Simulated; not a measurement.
# Co7Mo6, PBE: a self-consistent calculation at fixed positions

Program: an electronic-structure code (development build), plane waves with its own PAW datasets. The cell is strained, with displaced atoms. It was generated, and needn't be a real material.

## Input

Lengths are in Å, energies in eV and positions fractional. Keys for the starting density, mixing and convergence are left out.

```yaml
crystal:
  lattice:
    - [2.434893, 4.126989, 0.064196]
    - [-2.492355, 4.160165, 0.108741]
    - [-0.060715, -2.583361, 8.518881]
  atoms:
    - { symbol: Co, position: [0.116756, 0.064683, 0.761695], spin: 3.0 }
    - { symbol: Co, position: [0.60028, 0.063256, 0.771842], spin: 3.0 }
    - { symbol: Co, position: [0.053355, 0.604922, 0.758388], spin: 3.0 }
    - { symbol: Co, position: [0.398634, 0.944767, 0.252722], spin: 3.0 }
    - { symbol: Co, position: [0.929183, 0.901639, 0.239054], spin: 3.0 }
    - { symbol: Co, position: [0.895672, 0.45917, 0.233378], spin: 3.0 }
    - { symbol: Mo, position: [0.144066, 0.155192, 0.508709], spin: 2.0 }
    - { symbol: Mo, position: [0.831225, 0.87103, 0.507997], spin: 2.0 }
    - { symbol: Co, position: [0.995183, 0.98388, 0.983792], spin: 3.0 }
    - { symbol: Mo, position: [0.424569, 0.487439, 0.369027], spin: 2.0 }
    - { symbol: Mo, position: [0.54121, 0.556724, 0.638498], spin: 2.0 }
    - { symbol: Mo, position: [0.352917, 0.346991, 0.040465], spin: 2.0 }
    - { symbol: Mo, position: [0.622717, 0.65535, 0.953559], spin: 2.0 }
kpoints:
  mp_grid: { grid: [4, 4, 2], shift: [0.5, 0.0, 0.5] }
magnetization:
  spin_polarized: true
scf:
  occupations: { method: cold, width: 0.0761 }
hamiltonian:
  pseudopotentials: { kind: paw }
  xc: pbe
basis:
  ecutwfc: 420
```

## Result

- Free energy: -65617.4795 eV per cell, -5047.4984 eV per atom (its zero depends on the PAW datasets)
- Energy extrapolated to zero smearing: -65617.4782 eV per cell
- Valence electrons: 203
- k-points at the start of the run: 16
- Spin: collinear

Electrons near each atom are the smooth valence density's integral over a sphere (radii in Å: Co 1.39, Mo 1.40). The spheres may overlap, only waves up to 11 Å⁻¹ are summed, and the values aren't ionic charges. The spin moments are the program's own, from other spheres that don't overlap.

| Atom | Electrons | Spin moment, μB |
|---|---|---|
| Co 1 | 17.30 | 0.48 |
| Co 2 | 17.25 | 0.32 |
| Co 3 | 17.20 | 0.09 |
| Co 4 | 17.06 | 0.03 |
| Co 5 | 17.13 | 0.72 |
| Co 6 | 17.00 | 0.56 |
| Mo 7 | 12.85 | 0.02 |
| Mo 8 | 12.88 | 0.00 |
| Co 9 | 16.91 | 1.36 |
| Mo 10 | 12.97 | -0.04 |
| Mo 11 | 13.03 | -0.03 |
| Mo 12 | 12.47 | 0.04 |
| Mo 13 | 12.55 | 0.09 |

Long-wave Fourier components of the smooth valence density, as its integral over the cell times exp(-iG·r), in electrons:

| h k l | d, Å | Re | Im |
|---|---|---|---|
| 0 0 1 | 8.570 | 5.01 | 3.79 |
| 0 0 2 | 4.285 | -36.3 | 4.65 |
| 0 1 0 | 4.226 | 22.5 | 10.5 |
| 1 0 0 | 4.158 | 19.0 | -1.23 |
| 1 1 -1 | 4.061 | 11.7 | 1.05 |
| 0 1 -1 | 3.999 | 0.74 | -5.45 |
| 1 0 -1 | 3.994 | 2.08 | 1.05 |
| 1 1 0 | 3.990 | 1.02 | 1.54 |
| 0 1 1 | 3.612 | 9.46 | 5.54 |
| 1 0 1 | 3.531 | 8.47 | 2.22 |
| 1 1 -2 | 3.417 | 23.8 | -0.72 |
| 1 1 1 | 3.292 | -5.35 | 4.57 |
| 1 0 -2 | 3.248 | -10.4 | 2.92 |
| 0 1 -2 | 3.222 | -4.23 | -13.1 |

This state isn't known to be the ground state.
